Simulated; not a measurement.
# Yb2Sn2O6, PBE: a self-consistent calculation at fixed positions

Program: an electronic-structure code (development build), plane waves with its own PAW datasets. The cell is a known structure type with other elements put in, then strained and with its atoms displaced. It was generated, and needn't be a real material.

## Input

Lengths are in Å, energies in eV and positions fractional. Keys for the starting density, mixing and convergence are left out.

```yaml
crystal:
  lattice:
    - [1.741134, 3.29662, -0.022617]
    - [-1.943421, 3.41341, 0.035879]
    - [-0.167221, 0.021888, 11.081204]
  atoms:
    - { symbol: Yb, position: [0.000221, 0.997636, 0.001305] }
    - { symbol: Yb, position: [0.997271, 0.998547, 0.500035] }
    - { symbol: Sn, position: [0.332913, 0.328361, 0.250644] }
    - { symbol: Sn, position: [0.670672, 0.662916, 0.750639] }
    - { symbol: O, position: [0.011041, 0.998643, 0.248994] }
    - { symbol: O, position: [0.98906, 0.991503, 0.747958] }
    - { symbol: O, position: [0.326192, 0.341055, 0.078188] }
    - { symbol: O, position: [0.661045, 0.674998, 0.575298] }
    - { symbol: O, position: [0.325679, 0.335473, 0.419704] }
    - { symbol: O, position: [0.667266, 0.667774, 0.918999] }
kpoints:
  mp_grid: { grid: [6, 5, 2], shift: [0.5, 0.5, 0.0] }
magnetization:
  spin_polarized: false
scf:
  occupations: { method: fermi_dirac }
  lower_state_search: "off"
hamiltonian:
  pseudopotentials: { kind: paw }
  xc: pbe
basis:
  ecutwfc: 420
```

## Result

- Free energy: -43049.0070 eV per cell, -4304.9007 eV per atom (its zero depends on the PAW datasets)
- Energy extrapolated to zero smearing: -43048.8287 eV per cell
- Valence electrons: 112
- k-points at the start of the run: 30
- Spin: not polarised

Electrons near each atom are the smooth valence density's integral over a sphere (radii in Å: Yb 1.40, Sn 1.40, O 0.95). The spheres may overlap, only waves up to 11 Å⁻¹ are summed, and the values aren't ionic charges.

| Atom | Electrons |
|---|---|
| Yb 1 | 22.13 |
| Yb 2 | 22.16 |
| Sn 3 | 12.87 |
| Sn 4 | 12.83 |
| O 5 | 5.68 |
| O 6 | 5.68 |
| O 7 | 5.78 |
| O 8 | 5.76 |
| O 9 | 5.79 |
| O 10 | 5.80 |

Long-wave Fourier components of the smooth valence density, as its integral over the cell times exp(-iG·r), in electrons:

| h k l | d, Å | Re | Im |
|---|---|---|---|
| 0 0 1 | 11.077 | -0.11 | -0.25 |
| 0 0 2 | 5.539 | 20.3 | -0.09 |
| 0 0 3 | 3.692 | -0.24 | -0.47 |
| 1 1 0 | 3.350 | 25.6 | 0.83 |
| 0 1 0 | 3.312 | 26.0 | 0.77 |
| 1 1 1 | 3.209 | 21.7 | -0.01 |
| 1 1 -1 | 3.204 | -21.4 | -0.23 |
| 0 1 1 | 3.198 | -23.1 | -0.25 |
| 0 1 -1 | 3.148 | 22.3 | 0.33 |
| 1 0 0 | 3.143 | 25.9 | 0.07 |
| 1 0 -1 | 3.044 | 22.7 | -0.08 |
| 1 0 1 | 3.004 | -22.2 | -0.44 |
| 0 1 2 | 2.879 | 26.3 | -0.09 |
| 1 1 2 | 2.870 | 26.6 | -0.32 |

This state isn't known to be the ground state.
